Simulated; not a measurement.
# MgGaLi2, PBE0 with spin-orbit coupling: a self-consistent calculation at fixed positions

Program: an electronic-structure code (development build), plane waves with its own PAW datasets. The cell is a known structure type with other elements put in, then strained and with its atoms displaced. It was generated, and needn't be a real material.

## Input

Lengths are in Å, energies in eV and positions fractional. Keys for the starting density, mixing and convergence are left out.

```yaml
crystal:
  lattice:
    - [0.037722, 3.186523, 3.060518]
    - [3.120792, 0.023363, 3.074877]
    - [3.123427, 3.203517, 0.020728]
  atoms:
    - { symbol: Mg, position: [0.028745, 0.003139, 0.016743] }
    - { symbol: Ga, position: [0.504615, 0.463915, 0.50865] }
    - { symbol: Li, position: [0.235251, 0.263189, 0.257008] }
    - { symbol: Li, position: [0.773452, 0.706105, 0.726279] }
kpoints:
  mp_grid: { grid: [3, 3, 3], shift: [0, 0, 0] }
magnetization:
  noncollinear: true
  spin_orbit: true
scf:
  occupations: { method: cold, width: 0.134 }
hamiltonian:
  pseudopotentials: { kind: paw_fr }
  xc: pbe0
basis:
  ecutwfc: 420
```

## Result

The hybrid ran on the mesh above. Its free energy and density were then corrected to a 5×5×5 mesh, by adding the change that a PBE run showed between the two meshes.

- Free energy: -6117.1815 eV per cell, -1529.2954 eV per atom (its zero depends on the PAW datasets)
- Valence electrons: 29
- k-points at the start of the run: 14
- Spin: spinor wavefunctions, with every site's spin moment under 0.01 μB

Electrons near each atom are the smooth valence density's integral over a sphere (radii in Å: Mg 1.40, Ga 1.40, Li 1.40). The spheres may overlap, only waves up to 11 Å⁻¹ are summed, and the values aren't ionic charges.

| Atom | Electrons |
|---|---|
| Mg 1 | 9.01 |
| Ga 2 | 12.00 |
| Li 3 | 2.99 |
| Li 4 | 3.00 |

Long-wave Fourier components of the smooth valence density, as its integral over the cell times exp(-iG·r), in electrons:

| h k l | d, Å | Re | Im |
|---|---|---|---|
| 1 1 1 | 3.626 | -1.94 | -3.67 |
| 0 0 1 | 3.594 | -2.77 | -0.28 |
| 0 1 0 | 3.591 | -2.83 | -2.48 |
| 1 0 0 | 3.568 | -1.93 | -1.10 |
| 1 0 1 | 3.183 | 12.4 | -2.93 |
| 0 1 1 | 3.103 | 12.6 | 0.14 |
| 1 1 0 | 3.057 | 12.2 | 0.12 |
| 1 1 2 | 2.236 | 16.0 | -1.26 |
| 1 -1 0 | 2.208 | 16.1 | -3.22 |
| 2 1 1 | 2.207 | 15.8 | -1.72 |
| 0 1 -1 | 2.203 | 16.3 | 2.72 |
| 1 2 1 | 2.190 | 15.5 | 1.37 |
| 1 0 -1 | 2.166 | 16.3 | -0.51 |
| 2 1 2 | 1.918 | -2.38 | -3.60 |

This state isn't known to be the ground state.
